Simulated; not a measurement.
# CaGdTi2Si2O10, r2SCAN: a self-consistent calculation at fixed positions

Program: an electronic-structure code (development build), plane waves with its own PAW datasets. The cell is a crystal's, with a point defect. It was generated, and needn't be a real material.

## Input

Lengths are in Å, energies in eV and positions fractional. Keys for the starting density, mixing and convergence are left out.

```yaml
crystal:
  lattice:
    - [3.382714, 4.434745, 0.054927]
    - [3.440537, -4.478265, -0.015317]
    - [2.946076, -0.071161, -6.681403]
  atoms:
    - { symbol: Ca, position: [0.158922, 0.812094, 0.253786] }
    - { symbol: Gd, position: [0.839412, 0.161336, 0.745933] }
    - { symbol: Ti, position: [0.506221, 0.499234, 0.005544] }
    - { symbol: Ti, position: [0.501218, 0.505041, 0.487684] }
    - { symbol: Si, position: [0.180131, 0.816914, 0.752078] }
    - { symbol: Si, position: [0.822695, 0.190694, 0.256577] }
    - { symbol: O, position: [0.57794, 0.419645, 0.756894] }
    - { symbol: O, position: [0.433669, 0.580977, 0.245105] }
    - { symbol: O, position: [0.261948, 0.12476, 0.584776] }
    - { symbol: O, position: [0.888215, 0.738911, 0.927233] }
    - { symbol: O, position: [0.760292, 0.886696, 0.407148] }
    - { symbol: O, position: [0.11735, 0.266184, 0.091032] }
    - { symbol: O, position: [0.392046, 0.825923, 0.884118] }
    - { symbol: O, position: [0.182462, 0.596528, 0.618796] }
    - { symbol: O, position: [0.603277, 0.176845, 0.130281] }
    - { symbol: O, position: [0.811653, 0.383046, 0.386145] }
kpoints:
  mp_grid: { grid: [4, 4, 3], shift: [0.0, 0.0, 0.5] }
magnetization:
  spin_polarized: false
scf:
  occupations: { method: cold, width: 0.0647 }
  lower_state_search: standard
hamiltonian:
  pseudopotentials: { kind: paw }
  xc: r2scan
basis:
  ecutwfc: 500
```

## Result

- Free energy: -23158.5566 eV per cell, -1447.4098 eV per atom (its zero depends on the PAW datasets)
- Energy extrapolated to zero smearing: -23158.5566 eV per cell
- Valence electrons: 120
- k-points at the start of the run: 26
- Spin: not polarised

Electrons near each atom are the smooth valence density's integral over a sphere (radii in Å: Ca 1.40, Gd 1.40, Ti 1.40, Si 1.40, O 0.95). The spheres may overlap, only waves up to 11 Å⁻¹ are summed, and the values aren't ionic charges.

| Atom | Electrons |
|---|---|
| Ca 1 | 8.41 |
| Gd 2 | 15.79 |
| Ti 3 | 11.37 |
| Ti 4 | 11.38 |
| Si 5 | 5.84 |
| Si 6 | 6.63 |
| O 7 | 5.72 |
| O 8 | 5.80 |
| O 9 | 5.79 |
| O 10 | 5.81 |
| O 11 | 5.81 |
| O 12 | 5.80 |
| O 13 | 5.81 |
| O 14 | 5.78 |
| O 15 | 5.81 |
| O 16 | 5.88 |

Long-wave Fourier components of the smooth valence density, as its integral over the cell times exp(-iG·r), in electrons:

| h k l | d, Å | Re | Im |
|---|---|---|---|
| 0 0 1 | 6.698 | -0.30 | 4.92 |
| 0 1 0 | 5.135 | -13.0 | -5.77 |
| 1 0 0 | 5.109 | -11.4 | 6.29 |
| 0 1 1 | 4.957 | 9.16 | 6.31 |
| 1 0 1 | 4.871 | -8.33 | 4.14 |
| 1 -1 0 | 4.456 | 6.06 | 5.79 |
| 1 -1 -1 | 3.737 | 4.07 | 2.05 |
| 1 -1 1 | 3.683 | -4.17 | -4.11 |
| 1 0 -1 | 3.556 | 2.41 | -3.91 |
| 0 1 -1 | 3.542 | -5.28 | -3.08 |
| 1 1 1 | 3.402 | 0.29 | 3.97 |
| 0 1 2 | 3.370 | -31.4 | 5.58 |
| 0 0 2 | 3.349 | -4.01 | 0.24 |
| 1 0 2 | 3.323 | -29.5 | -5.37 |

This state isn't known to be the ground state.
